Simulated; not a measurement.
# O2Br2Bi2, PBE with spin-orbit coupling: a self-consistent calculation at fixed positions

Program: an electronic-structure code (development build), plane waves with its own PAW datasets. The cell is a known structure type with other elements put in, at an estimated volume, with no exact symmetry. It was generated, and needn't be a real material.

## Input

Lengths are in Å, energies in eV and positions fractional. Keys for the starting density, mixing and convergence are left out.

```yaml
crystal:
  lattice:
    - [3.99746648, 0.00376804, 0.02151936]
    - [0.00376804, 4.00919299, -0.01693896]
    - [0.04438792, -0.03493946, 8.32486441]
  atoms:
    - { symbol: O, position: [0.001547, 0.984197, 0.00623] }
    - { symbol: O, position: [0.51133, 0.514807, 0.997888] }
    - { symbol: Br, position: [0.005361, 0.490268, 0.649888] }
    - { symbol: Br, position: [0.486109, 0.002986, 0.359366] }
    - { symbol: Bi, position: [0.015979, 0.492302, 0.144555] }
    - { symbol: Bi, position: [0.499744, 0.985467, 0.851887] }
kpoints:
  mp_grid: { grid: [5, 5, 2], shift: [0.5, 0.0, 0.5] }
magnetization:
  noncollinear: true
  spin_orbit: true
scf:
  occupations: { method: fermi_dirac }
hamiltonian:
  pseudopotentials: { kind: paw_fr }
  xc: pbe
basis:
  ecutwfc: 420
```

## Result

- Free energy: -31579.4903 eV per cell, -5263.2484 eV per atom (its zero depends on the PAW datasets)
- Energy extrapolated to zero smearing: -31579.4902 eV per cell
- Valence electrons: 56
- k-points at the start of the run: 25
- Spin: spinor wavefunctions, with every site's spin moment under 0.01 μB

Electrons near each atom are the smooth valence density's integral over a sphere (radii in Å: O 0.95, Br 1.40, Bi 1.40). The spheres may overlap, only waves up to 11 Å⁻¹ are summed, and the values aren't ionic charges.

| Atom | Electrons |
|---|---|
| O 1 | 5.62 |
| O 2 | 5.63 |
| Br 3 | 6.01 |
| Br 4 | 6.01 |
| Bi 5 | 12.61 |
| Bi 6 | 12.60 |

Long-wave Fourier components of the smooth valence density, as its integral over the cell times exp(-iG·r), in electrons:

| h k l | d, Å | Re | Im |
|---|---|---|---|
| 0 0 1 | 8.324 | 20.2 | 0.24 |
| 0 0 2 | 4.162 | 2.61 | -0.23 |
| 0 1 0 | 4.009 | -0.02 | 1.07 |
| 1 0 0 | 3.997 | -0.03 | -1.21 |
| 0 1 -1 | 3.624 | 0.50 | -7.00 |
| 1 0 1 | 3.619 | -0.56 | -8.86 |
| 0 1 1 | 3.600 | -1.24 | 9.68 |
| 1 0 -1 | 3.588 | 1.19 | 8.87 |
| 0 1 -2 | 2.900 | 1.05 | -18.4 |
| 1 0 2 | 2.899 | -0.56 | -19.6 |
| 0 1 2 | 2.875 | -1.10 | 19.8 |
| 1 0 -2 | 2.868 | 0.61 | 20.4 |
| 1 1 0 | 2.833 | -11.2 | -0.86 |
| 1 -1 0 | 2.828 | -11.0 | 1.33 |

This state isn't known to be the ground state.
